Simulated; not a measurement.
# CdSi2Te4, PBE: a self-consistent calculation at fixed positions

Program: an electronic-structure code (development build), plane waves with its own PAW datasets. The cell is a known structure type with other elements put in, at an estimated volume. It was generated, and needn't be a real material.

## Input

Lengths are in Å, energies in eV and positions fractional. Keys for the starting density, mixing and convergence are left out.

```yaml
crystal:
  lattice:
    - [0.0, 5.942318, 0.0]
    - [5.942318, 0.0, 0.0]
    - [2.971159, 2.971159, -5.938008]
  atoms:
    - { symbol: Cd, position: [0.0, 0.0, 0.0] }
    - { symbol: Si, position: [0.5, 0.5, 0.0] }
    - { symbol: Si, position: [0.75, 0.25, 0.5] }
    - { symbol: Te, position: [0.37, 0.39, 0.74] }
    - { symbol: Te, position: [0.61, 0.11, 0.26] }
    - { symbol: Te, position: [0.89, 0.87, 0.74] }
    - { symbol: Te, position: [0.13, 0.63, 0.26] }
kpoints:
  mp_grid: { grid: [4, 4, 3], shift: [0.5, 0.5, 0.0] }
magnetization:
  spin_polarized: false
scf:
  occupations: { method: fermi_dirac }
  lower_state_search: "off"
hamiltonian:
  pseudopotentials: { kind: paw }
  xc: pbe
basis:
  ecutwfc: 420
```

## Result

- Free energy: -37444.4428 eV per cell, -5349.2061 eV per atom (its zero depends on the PAW datasets)
- Energy extrapolated to zero smearing: -37444.3646 eV per cell
- Valence electrons: 92
- k-points at the start of the run: 24
- Spin: not polarised

Electrons near each atom are the smooth valence density's integral over a sphere (radii in Å: Cd 1.40, Si 1.40, Te 1.40). The spheres may overlap, only waves up to 11 Å⁻¹ are summed, and the values aren't ionic charges.

| Atom | Electrons |
|---|---|
| Cd 1 | 19.05 |
| Si 2 | 3.23 |
| Si 3 | 3.23 |
| Te 4 | 14.20 |
| Te 5 | 14.20 |
| Te 6 | 14.20 |
| Te 7 | 14.20 |

Long-wave Fourier components of the smooth valence density, as its integral over the cell times exp(-iG·r), in electrons:

| h k l | d, Å | Re | Im |
|---|---|---|---|
| 0 0 1 | 5.938 | 14.3 | 0.00 |
| 0 1 0 | 5.314 | 14.7 | -0.13 |
| 0 1 1 | 5.314 | 14.7 | 0.13 |
| 1 0 0 | 5.314 | 14.7 | 0.13 |
| 1 0 1 | 5.314 | 14.7 | -0.13 |
| 1 1 1 | 4.202 | 15.7 | 0.00 |
| 1 -1 0 | 4.202 | 15.7 | 0.00 |
| 1 1 0 | 3.430 | 17.4 | 41.6 |
| 1 1 2 | 3.430 | 17.4 | -41.6 |
| 1 -1 1 | 3.430 | 17.4 | 41.6 |
| 1 -1 -1 | 3.430 | 17.4 | -41.6 |
| 0 1 2 | 3.295 | 13.0 | -2.80 |
| 0 1 -1 | 3.295 | 13.0 | 2.80 |
| 1 0 2 | 3.295 | 13.0 | 2.81 |

This state isn't known to be the ground state.
